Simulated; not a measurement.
# Zn2, PBE: a self-consistent calculation at fixed positions

Program: an electronic-structure code (development build), plane waves with its own PAW datasets. The system is an isolated atom, molecule or cluster in a periodic box.

## Input

Lengths are in Å, energies in eV and positions fractional. Keys for the starting density, mixing and convergence are left out.

```yaml
crystal:
  lattice:
    - [5.659351, 0.0, 0.0]
    - [0.0, 9.977314, 0.0]
    - [0.0, 0.0, 8.959155]
  atoms:
    - { symbol: Zn, position: [0.527853, 0.23973, 0.635015] }
    - { symbol: Zn, position: [0.541421, 0.287108, 0.974516] }
kpoints:
  mp_grid: { grid: [1, 1, 1], shift: [0.0, 0.0, 0.0] }
magnetization:
  spin_polarized: false
scf:
  occupations: { method: fermi_dirac }
  lower_state_search: "off"
hamiltonian:
  pseudopotentials: { kind: paw }
  xc: pbe
basis:
  ecutwfc: 420
```

## Result

- Free energy: -6636.1183 eV per cell, -3318.0592 eV per atom (its zero depends on the PAW datasets)
- Energy extrapolated to zero smearing: -6636.1183 eV per cell
- Valence electrons: 24
- k-points at the start of the run: 1
- Spin: not polarised

Electrons near each atom are the smooth valence density's integral over a sphere (radii in Å: Zn 1.40). The spheres may overlap, only waves up to 11 Å⁻¹ are summed, and the values aren't ionic charges.

| Atom | Electrons |
|---|---|
| Zn 1 | 10.83 |
| Zn 2 | 10.83 |

Long-wave Fourier components of the smooth valence density, as its integral over the cell times exp(-iG·r), in electrons:

| h k l | d, Å | Re | Im |
|---|---|---|---|
| 0 1 0 | 9.977 | -1.92 | -22.7 |
| 0 0 1 | 8.959 | 3.71 | 10.4 |
| 0 1 1 | 6.666 | 6.93 | -3.17 |
| 0 1 -1 | 6.666 | -12.9 | -3.43 |
| 1 0 0 | 5.659 | -20.7 | 4.57 |
| 0 2 0 | 4.989 | -19.5 | 3.31 |
| 1 1 0 | 4.923 | 5.99 | 19.2 |
| 1 -1 0 | 4.923 | -2.71 | -20.2 |
| 1 0 1 | 4.785 | -4.83 | -7.68 |
| 1 0 -1 | 4.785 | -1.34 | 10.5 |
| 0 0 2 | 4.480 | 8.26 | -6.79 |
| 0 2 1 | 4.359 | -2.00 | -3.54 |
| 0 2 -1 | 4.359 | -2.49 | 14.1 |
| 1 1 1 | 4.314 | -4.85 | 3.66 |

This state isn't known to be the ground state.
